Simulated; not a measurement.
# Sn2PrHf2, PBE: a self-consistent calculation at fixed positions

Program: an electronic-structure code (development build), plane waves with its own PAW datasets. The cell is a known structure type with other elements put in, at an estimated volume. It was generated, and needn't be a real material.

## Input

Lengths are in Å, energies in eV and positions fractional. Keys for the starting density, mixing and convergence are left out.

```yaml
crystal:
  lattice:
    - [0.0, 4.748274, 0.0]
    - [4.748274, 0.0, 0.0]
    - [2.374137, 2.374137, -5.430121]
  atoms:
    - { symbol: Sn, position: [0.375, 0.375, 0.25] }
    - { symbol: Sn, position: [0.625, 0.625, 0.75] }
    - { symbol: Pr, position: [0.0, 0.0, 0.0] }
    - { symbol: Hf, position: [0.75, 0.25, 0.5] }
    - { symbol: Hf, position: [0.25, 0.75, 0.5] }
kpoints:
  mp_grid: { grid: [4, 4, 4], shift: [0.0, 0.0, 0.5] }
magnetization:
  spin_polarized: false
scf:
  occupations: { method: fermi_dirac, width: 0.1079 }
  lower_state_search: "off"
hamiltonian:
  pseudopotentials: { kind: paw }
  xc: pbe
basis:
  ecutwfc: 420
```

## Result

- Free energy: -50425.2556 eV per cell, -10085.0511 eV per atom (its zero depends on the PAW datasets)
- Energy extrapolated to zero smearing: -50424.9378 eV per cell
- Valence electrons: 93
- k-points at the start of the run: 11
- Spin: not polarised

Electrons near each atom are the smooth valence density's integral over a sphere (radii in Å: Sn 1.40, Pr 1.40, Hf 1.40). The spheres may overlap, only waves up to 11 Å⁻¹ are summed, and the values aren't ionic charges.

| Atom | Electrons |
|---|---|
| Sn 1 | 12.69 |
| Sn 2 | 12.69 |
| Pr 3 | 10.36 |
| Hf 4 | 24.11 |
| Hf 5 | 24.11 |

Long-wave Fourier components of the smooth valence density, as its integral over the cell times exp(-iG·r), in electrons:

| h k l | d, Å | Re | Im |
|---|---|---|---|
| 0 0 1 | 5.430 | -35.6 | 0.00 |
| 0 1 0 | 4.351 | -6.57 | 0.00 |
| 0 1 1 | 4.351 | -6.57 | 0.00 |
| 1 0 0 | 4.351 | -6.57 | 0.00 |
| 1 0 1 | 4.351 | -6.57 | 0.00 |
| 1 1 1 | 3.357 | -12.8 | 0.00 |
| 1 -1 0 | 3.357 | -12.8 | 0.00 |
| 0 1 2 | 2.879 | 16.4 | 0.00 |
| 0 1 -1 | 2.879 | 16.4 | 0.00 |
| 1 0 2 | 2.879 | 16.4 | 0.00 |
| 1 0 -1 | 2.879 | 16.4 | 0.00 |
| 1 1 0 | 2.856 | 38.7 | 0.00 |
| 1 1 2 | 2.856 | 38.7 | 0.00 |
| 1 -1 1 | 2.856 | 38.7 | 0.00 |

This state isn't known to be the ground state.
